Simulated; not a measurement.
# Mg12Pr, PBE: a self-consistent calculation at fixed positions

Program: an electronic-structure code (development build), plane waves with its own PAW datasets. The cell matches entry 1523593 of the Crystallography Open Database, at 1.017 times its volume per atom.

## Input

Lengths are in Å, energies in eV and positions fractional. Keys for the starting density, mixing and convergence are left out.

```yaml
crystal:
  lattice:
    - [0.0, 0.0, 6.013775]
    - [5.199201, -5.199201, 3.006888]
    - [5.199201, 5.199201, -3.006888]
  atoms:
    - { symbol: Mg, position: [0.5, 0.0, 0.5] }
    - { symbol: Mg, position: [0.5, 0.5, 0.0] }
    - { symbol: Mg, position: [0.0, 0.0, 0.5] }
    - { symbol: Mg, position: [0.0, 0.5, 0.0] }
    - { symbol: Mg, position: [0.5, 0.777, 0.777] }
    - { symbol: Mg, position: [0.277, 0.223, 0.777] }
    - { symbol: Mg, position: [0.5, 0.223, 0.223] }
    - { symbol: Mg, position: [0.723, 0.777, 0.223] }
    - { symbol: Mg, position: [0.0, 0.361, 0.361] }
    - { symbol: Mg, position: [0.361, 0.639, 0.361] }
    - { symbol: Mg, position: [0.0, 0.639, 0.639] }
    - { symbol: Mg, position: [0.639, 0.361, 0.639] }
    - { symbol: Pr, position: [0.0, 0.0, 0.0] }
kpoints:
  mp_grid: { grid: [4, 3, 3], shift: [0.0, 0.5, 0.5] }
magnetization:
  spin_polarized: false
scf:
  occupations: { method: fermi_dirac }
  lower_state_search: "off"
hamiltonian:
  pseudopotentials: { kind: paw }
  xc: pbe
basis:
  ecutwfc: 420
```

## Result

- Free energy: -30019.7351 eV per cell, -2309.2104 eV per atom (its zero depends on the PAW datasets)
- Energy extrapolated to zero smearing: -30019.3554 eV per cell
- Valence electrons: 133
- k-points at the start of the run: 14
- Spin: not polarised

Electrons near each atom are the smooth valence density's integral over a sphere (radii in Å: Mg 1.40, Pr 1.40). The spheres may overlap, only waves up to 11 Å⁻¹ are summed, and the values aren't ionic charges.

| Atom | Electrons |
|---|---|
| Mg 1 | 8.92 |
| Mg 2 | 8.92 |
| Mg 3 | 8.91 |
| Mg 4 | 8.91 |
| Mg 5 | 8.87 |
| Mg 6 | 8.87 |
| Mg 7 | 8.87 |
| Mg 8 | 8.87 |
| Mg 9 | 8.84 |
| Mg 10 | 8.85 |
| Mg 11 | 8.84 |
| Mg 12 | 8.85 |
| Pr 13 | 10.31 |

Long-wave Fourier components of the smooth valence density, as its integral over the cell times exp(-iG·r), in electrons:

| h k l | d, Å | Re | Im |
|---|---|---|---|
| 0 0 1 | 7.353 | -6.50 | 0.00 |
| 0 1 0 | 7.353 | -6.50 | 0.00 |
| 1 0 -1 | 5.206 | -4.58 | 0.00 |
| 1 1 0 | 5.206 | -4.58 | 0.00 |
| 1 0 0 | 5.206 | -4.59 | 0.00 |
| 1 1 -1 | 5.206 | -4.59 | 0.00 |
| 0 1 1 | 5.199 | -9.93 | 0.00 |
| 0 1 -1 | 5.199 | -9.93 | 0.00 |
| 1 0 1 | 3.679 | 6.42 | 0.00 |
| 1 0 -2 | 3.679 | 6.43 | 0.00 |
| 1 1 1 | 3.679 | 6.42 | 0.00 |
| 1 1 -2 | 3.679 | 6.43 | 0.00 |
| 1 2 0 | 3.679 | 6.43 | 0.00 |
| 1 2 -1 | 3.679 | 6.43 | 0.00 |

This state isn't known to be the ground state.
